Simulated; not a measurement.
# KZn4P3Al2LuGe2, r2SCAN: a self-consistent calculation at fixed positions

Program: an electronic-structure code (development build), plane waves with its own PAW datasets. The cell is a stack of two films. It was generated, and needn't be a real material.

## Input

Lengths are in Å, energies in eV and positions fractional. Keys for the starting density, mixing and convergence are left out.

```yaml
crystal:
  lattice:
    - [9.401311, 0.09644, -0.393984]
    - [-0.405504, -4.04701, 0.054127]
    - [-0.347812, -0.077017, 8.119435]
  atoms:
    - { symbol: K, position: [0.056047, 0.445401, 0.042345] }
    - { symbol: Zn, position: [0.462803, 0.682145, 0.47625] }
    - { symbol: Zn, position: [0.647806, 0.744337, 0.153295] }
    - { symbol: Zn, position: [0.803236, 0.362285, 0.354786] }
    - { symbol: Zn, position: [0.283735, 0.087739, 0.275723] }
    - { symbol: P, position: [0.250147, 0.55765, 0.441827] }
    - { symbol: P, position: [0.843789, 0.906306, 0.186018] }
    - { symbol: P, position: [0.562049, 0.2276, 0.322724] }
    - { symbol: Al, position: [0.730509, 0.440325, 0.765934] }
    - { symbol: Al, position: [0.450789, 0.890001, 0.885017] }
    - { symbol: Lu, position: [0.089088, 0.921218, 0.660816] }
    - { symbol: Ge, position: [0.332204, 0.396487, 0.738858] }
    - { symbol: Ge, position: [0.819231, 0.905088, 0.877324] }
kpoints:
  mp_grid: { grid: [2, 5, 3], shift: [0.5, 0.5, 0.5] }
magnetization:
  spin_polarized: false
scf:
  occupations: { method: fermi_dirac }
  lower_state_search: "off"
hamiltonian:
  pseudopotentials: { kind: paw }
  xc: r2scan
basis:
  ecutwfc: 500
```

## Result

- Free energy: -41548.4086 eV per cell, -3196.0314 eV per atom (its zero depends on the PAW datasets)
- Energy extrapolated to zero smearing: -41548.3272 eV per cell
- Valence electrons: 131
- k-points at the start of the run: 15
- Spin: not polarised

Electrons near each atom are the smooth valence density's integral over a sphere (radii in Å: K 1.40, Zn 1.40, P 1.39, Al 1.40, Lu 1.40, Ge 1.40). The spheres may overlap, only waves up to 11 Å⁻¹ are summed, and the values aren't ionic charges.

| Atom | Electrons |
|---|---|
| K 1 | 7.93 |
| Zn 2 | 11.54 |
| Zn 3 | 11.76 |
| Zn 4 | 11.30 |
| Zn 5 | 11.14 |
| P 6 | 4.85 |
| P 7 | 5.05 |
| P 8 | 4.54 |
| Al 9 | 2.03 |
| Al 10 | 1.81 |
| Lu 11 | 22.62 |
| Ge 12 | 12.99 |
| Ge 13 | 13.15 |

Long-wave Fourier components of the smooth valence density, as its integral over the cell times exp(-iG·r), in electrons:

| h k l | d, Å | Re | Im |
|---|---|---|---|
| 1 0 0 | 9.321 | 5.84 | -6.08 |
| 0 0 1 | 8.097 | -11.8 | 3.25 |
| 1 0 -1 | 6.378 | -11.2 | 2.06 |
| 1 0 1 | 5.878 | 24.8 | 37.0 |
| 2 0 0 | 4.660 | -13.0 | 2.79 |
| 2 0 -1 | 4.191 | -7.20 | -11.0 |
| 0 0 2 | 4.048 | -22.4 | -1.57 |
| 0 1 0 | 4.042 | 9.28 | 12.9 |
| 2 0 1 | 3.903 | -6.23 | 9.94 |
| 1 -1 0 | 3.865 | 27.2 | 0.03 |
| 1 0 -2 | 3.830 | 14.7 | 20.3 |
| 0 1 1 | 3.643 | -5.81 | 10.5 |
| 1 0 2 | 3.607 | -18.7 | -1.64 |
| 0 1 -1 | 3.591 | 10.1 | -7.75 |

This state isn't known to be the ground state.
